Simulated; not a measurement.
# KC4O4, revPBE: a self-consistent calculation at fixed positions

Program: an electronic-structure code (development build), plane waves with its own PAW datasets. The system is an isolated atom, molecule or cluster in a periodic box.

## Input

Lengths are in Å, energies in eV and positions fractional. Keys for the starting density, mixing and convergence are left out.

```yaml
crystal:
  lattice:
    - [13.862289, 0.0, 0.0]
    - [0.0, 13.862289, 0.0]
    - [0.0, 0.0, 13.862289]
  atoms:
    - { symbol: K, position: [0.5, 0.5, 0.5] }
    - { symbol: C, position: [0.613429727, 0.613429727, 0.613429727] }
    - { symbol: O, position: [0.661326059, 0.661326059, 0.661326059] }
    - { symbol: C, position: [0.613429727, 0.386570273, 0.386570273] }
    - { symbol: O, position: [0.661326059, 0.338673941, 0.338673941] }
    - { symbol: C, position: [0.386570273, 0.613429727, 0.386570273] }
    - { symbol: O, position: [0.338673941, 0.661326059, 0.338673941] }
    - { symbol: C, position: [0.386570273, 0.386570273, 0.613429727] }
    - { symbol: O, position: [0.338673941, 0.338673941, 0.661326059] }
kpoints:
  mp_grid: { grid: [1, 1, 1], shift: [0.0, 0.0, 0.0] }
magnetization:
  spin_polarized: false
scf:
  occupations: { method: gaussian, width: 0.1191 }
  lower_state_search: "off"
hamiltonian:
  pseudopotentials: { kind: paw }
  xc: revpbe
total_charge: 1
basis:
  ecutwfc: 420
```

## Result

- Free energy: -4814.7304 eV per cell, -534.9700 eV per atom (its zero depends on the PAW datasets)
- Energy extrapolated to zero smearing: -4814.7304 eV per cell
- Valence electrons: 48
- k-points at the start of the run: 1
- Spin: not polarised

Electrons near each atom are the smooth valence density's integral over a sphere (radii in Å: K 1.40, C 1.06, O 0.95). The spheres may overlap, only waves up to 11 Å⁻¹ are summed, and the values aren't ionic charges.

| Atom | Electrons |
|---|---|
| K 1 | 7.87 |
| C 2 | 4.66 |
| O 3 | 5.92 |
| C 4 | 4.66 |
| O 5 | 5.92 |
| C 6 | 4.66 |
| O 7 | 5.92 |
| C 8 | 4.66 |
| O 9 | 5.92 |

Long-wave Fourier components of the smooth valence density, as its integral over the cell times exp(-iG·r), in electrons:

| h k l | d, Å | Re | Im |
|---|---|---|---|
| 0 0 1 | 13.862 | -32.2 | 0.00 |
| 0 1 0 | 13.862 | -32.2 | 0.00 |
| 1 0 0 | 13.862 | -32.2 | 0.00 |
| 0 1 1 | 9.802 | 23.0 | 0.00 |
| 0 1 -1 | 9.802 | 23.0 | 0.00 |
| 1 0 1 | 9.802 | 23.0 | 0.00 |
| 1 0 -1 | 9.802 | 23.0 | 0.00 |
| 1 1 0 | 9.802 | 23.0 | 0.00 |
| 1 -1 0 | 9.802 | 23.0 | 0.00 |
| 1 1 1 | 8.003 | -17.5 | -17.9 |
| 1 1 -1 | 8.003 | -17.5 | 17.9 |
| 1 -1 1 | 8.003 | -17.5 | 17.9 |
| 1 -1 -1 | 8.003 | -17.5 | -17.9 |
| 0 0 2 | 6.931 | -0.14 | 0.00 |

This state isn't known to be the ground state.
